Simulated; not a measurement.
# S6Sr2ErDy, PBE: a self-consistent calculation at fixed positions

Program: an electronic-structure code (development build), plane waves with its own PAW datasets. The cell is a known structure type with other elements put in, at an estimated volume. It was generated, and needn't be a real material.

## Input

Lengths are in Å, energies in eV and positions fractional. Keys for the starting density, mixing and convergence are left out.

```yaml
crystal:
  lattice:
    - [0.0, 4.830031, 4.830031]
    - [4.830031, 0.0, 4.830031]
    - [4.830031, 4.830031, 0.0]
  atoms:
    - { symbol: S, position: [0.75, 0.25, 0.25] }
    - { symbol: S, position: [0.25, 0.75, 0.25] }
    - { symbol: S, position: [0.25, 0.75, 0.75] }
    - { symbol: S, position: [0.75, 0.25, 0.75] }
    - { symbol: S, position: [0.25, 0.25, 0.75] }
    - { symbol: S, position: [0.75, 0.75, 0.25] }
    - { symbol: Sr, position: [0.25, 0.25, 0.25] }
    - { symbol: Sr, position: [0.75, 0.75, 0.75] }
    - { symbol: Er, position: [0.0, 0.0, 0.0] }
    - { symbol: Dy, position: [0.5, 0.5, 0.5] }
kpoints:
  mp_grid: { grid: [3, 3, 3], shift: [0.0, 0.0, 0.0] }
magnetization:
  spin_polarized: false
scf:
  occupations: { method: fermi_dirac }
  lower_state_search: "off"
hamiltonian:
  pseudopotentials: { kind: paw }
  xc: pbe
basis:
  ecutwfc: 420
```

## Result

- Free energy: -35201.7852 eV per cell, -3520.1785 eV per atom (its zero depends on the PAW datasets)
- Energy extrapolated to zero smearing: -35201.2220 eV per cell
- Valence electrons: 98
- k-points at the start of the run: 4
- Spin: not polarised

Electrons near each atom are the smooth valence density's integral over a sphere (radii in Å: S 1.32, Sr 1.40, Er 1.40, Dy 1.40). The spheres may overlap, only waves up to 11 Å⁻¹ are summed, and the values aren't ionic charges.

| Atom | Electrons |
|---|---|
| S 1 | 5.47 |
| S 2 | 5.47 |
| S 3 | 5.47 |
| S 4 | 5.47 |
| S 5 | 5.47 |
| S 6 | 5.47 |
| Sr 7 | 7.91 |
| Sr 8 | 7.91 |
| Er 9 | 20.67 |
| Dy 10 | 18.58 |

Long-wave Fourier components of the smooth valence density, as its integral over the cell times exp(-iG·r), in electrons:

| h k l | d, Å | Re | Im |
|---|---|---|---|
| 0 0 1 | 5.577 | 1.98 | 0.00 |
| 0 1 0 | 5.577 | 1.98 | 0.00 |
| 1 0 0 | 5.577 | 1.98 | 0.00 |
| 1 1 1 | 5.577 | 1.98 | 0.00 |
| 0 1 1 | 4.830 | 29.7 | 0.00 |
| 1 0 1 | 4.830 | 29.7 | 0.00 |
| 1 1 0 | 4.830 | 29.7 | 0.00 |
| 0 1 -1 | 3.415 | 33.5 | 0.00 |
| 1 0 -1 | 3.415 | 33.5 | 0.00 |
| 1 1 2 | 3.415 | 33.5 | 0.00 |
| 1 2 1 | 3.415 | 33.5 | 0.00 |
| 1 -1 0 | 3.415 | 33.5 | 0.00 |
| 2 1 1 | 3.415 | 33.5 | 0.00 |
| 0 1 2 | 2.913 | 1.87 | 0.00 |

This state isn't known to be the ground state.
